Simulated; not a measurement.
# Sc2Fe2O6, a composed functional: a self-consistent calculation at fixed positions

Program: an electronic-structure code (development build), plane waves with its own PAW datasets. The cell is disordered. It was generated, and needn't be a real material.

## Input

Lengths are in Å, energies in eV and positions fractional. Keys for the starting density, mixing and convergence are left out.

```yaml
crystal:
  lattice:
    - [5.461109, -0.642718, -0.222758]
    - [-0.126816, 3.995212, -0.365415]
    - [-1.061114, 0.025083, 5.476209]
  atoms:
    - { symbol: Sc, position: [0.445889, 0.861687, 0.354577] }
    - { symbol: Sc, position: [0.909424, 0.499606, 0.411993] }
    - { symbol: Fe, position: [0.717078, 0.871903, 0.859334] }
    - { symbol: Fe, position: [0.486381, 0.341794, 0.998852] }
    - { symbol: O, position: [0.643279, 0.314996, 0.678873] }
    - { symbol: O, position: [0.006745, 0.997282, 0.216778] }
    - { symbol: O, position: [0.289735, 0.923171, 0.724984] }
    - { symbol: O, position: [0.999312, 0.05565, 0.668274] }
    - { symbol: O, position: [0.15592, 0.568312, 0.833273] }
    - { symbol: O, position: [0.08976, 0.228091, 0.991528] }
kpoints:
  mp_grid: { grid: [4, 5, 4], shift: [0.0, 0.0, 0.0] }
magnetization:
  spin_polarized: false
scf:
  occupations: { method: fermi_dirac }
  lower_state_search: "off"
hamiltonian:
  pseudopotentials: { kind: paw }
  xc: { exchange: { rpw86: 0.59, slater: 0.41 }, correlation: pbe }
basis:
  ecutwfc: 420
```

## Result

- Free energy: -16519.4150 eV per cell, -1651.9415 eV per atom (its zero depends on the PAW datasets)
- Energy extrapolated to zero smearing: -16519.2662 eV per cell
- Valence electrons: 90
- k-points at the start of the run: 42
- Spin: not polarised

Electrons near each atom are the smooth valence density's integral over a sphere (radii in Å: Sc 1.40, Fe 1.40, O 0.95). The spheres may overlap, only waves up to 11 Å⁻¹ are summed, and the values aren't ionic charges.

| Atom | Electrons |
|---|---|
| Sc 1 | 9.38 |
| Sc 2 | 9.41 |
| Fe 3 | 15.46 |
| Fe 4 | 15.62 |
| O 5 | 5.50 |
| O 6 | 5.50 |
| O 7 | 5.46 |
| O 8 | 5.47 |
| O 9 | 5.46 |
| O 10 | 5.45 |

Long-wave Fourier components of the smooth valence density, as the integral over the cell of the density times exp(-iG·r), in electrons:

| h k l | d, Å | Re | Im |
|---|---|---|---|
| 0 0 1 | 5.393 | 13.6 | 14.0 |
| 1 0 0 | 5.282 | -4.27 | 6.01 |
| 1 0 -1 | 4.339 | -5.35 | 0.93 |
| 0 1 0 | 3.945 | 7.43 | -2.53 |
| 1 -1 0 | 3.449 | 5.27 | -0.23 |
| 1 0 1 | 3.384 | -13.9 | -2.27 |
| 0 1 -1 | 3.377 | 0.06 | -13.3 |
| 0 1 1 | 3.021 | -1.63 | -4.12 |
| 1 -1 -1 | 2.985 | 23.5 | 0.34 |
| 1 1 0 | 2.935 | -0.46 | 2.54 |
| 1 1 -1 | 2.857 | 9.84 | 18.7 |
| 1 -1 1 | 2.832 | 15.5 | 6.75 |
| 0 0 2 | 2.697 | -0.51 | 15.3 |
| 1 0 -2 | 2.681 | -0.86 | 3.76 |

This state isn't known to be the ground state. Spin polarisation was switched off, and a magnetic state may lie much lower.
